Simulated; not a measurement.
# Rb8P12As, r2SCAN: a self-consistent calculation at fixed positions

Program: an electronic-structure code (development build), plane waves with its own PAW datasets. The cell is a crystal's, with a point defect. It was generated, and needn't be a real material.

## Input

Lengths are in Å, energies in eV and positions fractional. Keys for the starting density, mixing and convergence are left out.

```yaml
crystal:
  lattice:
    - [-0.160626, -7.40533, 4.503448]
    - [4.898857, 0.09395, 4.484114]
    - [-4.758772, 7.277287, 8.970874]
  atoms:
    - { symbol: Rb, position: [0.365724, 0.93218, 0.365483] }
    - { symbol: Rb, position: [0.861634, 0.429884, 0.850234] }
    - { symbol: Rb, position: [0.133182, 0.598521, 0.138891] }
    - { symbol: Rb, position: [0.65302, 0.10475, 0.630297] }
    - { symbol: Rb, position: [0.135028, 0.144779, 0.628723] }
    - { symbol: Rb, position: [0.624851, 0.622091, 0.133603] }
    - { symbol: Rb, position: [0.400751, 0.337844, 0.884675] }
    - { symbol: Rb, position: [0.880571, 0.874476, 0.37056] }
    - { symbol: P, position: [0.513809, 0.6057, 0.641954] }
    - { symbol: P, position: [0.013965, 0.133378, 0.133707] }
    - { symbol: P, position: [0.232585, 0.040497, 0.077199] }
    - { symbol: P, position: [0.698404, 0.58248, 0.570764] }
    - { symbol: P, position: [0.994685, 0.863437, 0.861479] }
    - { symbol: P, position: [0.51179, 0.3443, 0.347912] }
    - { symbol: P, position: [0.264708, 0.457985, 0.435546] }
    - { symbol: P, position: [0.816658, 0.903265, 0.935547] }
    - { symbol: P, position: [0.294887, 0.576455, 0.582331] }
    - { symbol: P, position: [0.782396, 0.098132, 0.065158] }
    - { symbol: P, position: [0.225551, 0.94024, 0.927996] }
    - { symbol: P, position: [0.721744, 0.41593, 0.419475] }
    - { symbol: As, position: [0.582827, 0.145472, 0.160178] }
kpoints:
  mp_grid: { grid: [3, 3, 2], shift: [0.0, 0.0, 0.0] }
magnetization:
  spin_polarized: false
scf:
  occupations: { method: gaussian, width: 0.0124 }
  lower_state_search: "off"
hamiltonian:
  pseudopotentials: { kind: paw }
  xc: r2scan
basis:
  ecutwfc: 500
```

## Result

- Free energy: -40205.8599 eV per cell, -1914.5648 eV per atom (its zero depends on the PAW datasets)
- Energy extrapolated to zero smearing: -40205.8595 eV per cell
- Valence electrons: 147
- k-points at the start of the run: 10
- Spin: not polarised

Electrons near each atom are the smooth valence density's integral over a sphere (radii in Å: Rb 1.40, P 1.39, As 1.40). The spheres may overlap, only waves up to 11 Å⁻¹ are summed, and the values aren't ionic charges.

| Atom | Electrons |
|---|---|
| Rb 1 | 7.48 |
| Rb 2 | 7.48 |
| Rb 3 | 7.49 |
| Rb 4 | 7.50 |
| Rb 5 | 7.46 |
| Rb 6 | 7.49 |
| Rb 7 | 7.47 |
| Rb 8 | 7.48 |
| P 9 | 5.20 |
| P 10 | 4.81 |
| P 11 | 4.87 |
| P 12 | 4.90 |
| P 13 | 4.97 |
| P 14 | 4.47 |
| P 15 | 4.50 |
| P 16 | 5.03 |
| P 17 | 4.83 |
| P 18 | 4.85 |
| P 19 | 4.62 |
| P 20 | 4.53 |
| As 21 | 14.15 |

Long-wave Fourier components of the smooth valence density, as its integral over the cell times exp(-iG·r), in electrons:

| h k l | d, Å | Re | Im |
|---|---|---|---|
| 0 0 1 | 11.958 | 7.93 | -13.0 |
| 1 0 0 | 8.030 | -12.7 | 8.18 |
| 1 0 -1 | 7.392 | 4.80 | -7.45 |
| 1 0 1 | 6.119 | 10.1 | 13.2 |
| 0 1 1 | 6.096 | 10.3 | -13.0 |
| 0 1 0 | 6.054 | 8.27 | -12.2 |
| 1 1 0 | 5.981 | 9.82 | 13.4 |
| 0 0 2 | 5.979 | 4.92 | -13.0 |
| 1 1 1 | 5.608 | 10.4 | 8.06 |
| 1 0 -2 | 5.339 | -0.35 | -15.2 |
| 1 1 -1 | 5.122 | -12.2 | 5.75 |
| 0 1 2 | 4.967 | -10.5 | 0.05 |
| 0 1 -1 | 4.901 | 4.44 | 3.54 |
| 1 1 2 | 4.490 | 1.75 | -4.64 |

This state isn't known to be the ground state.
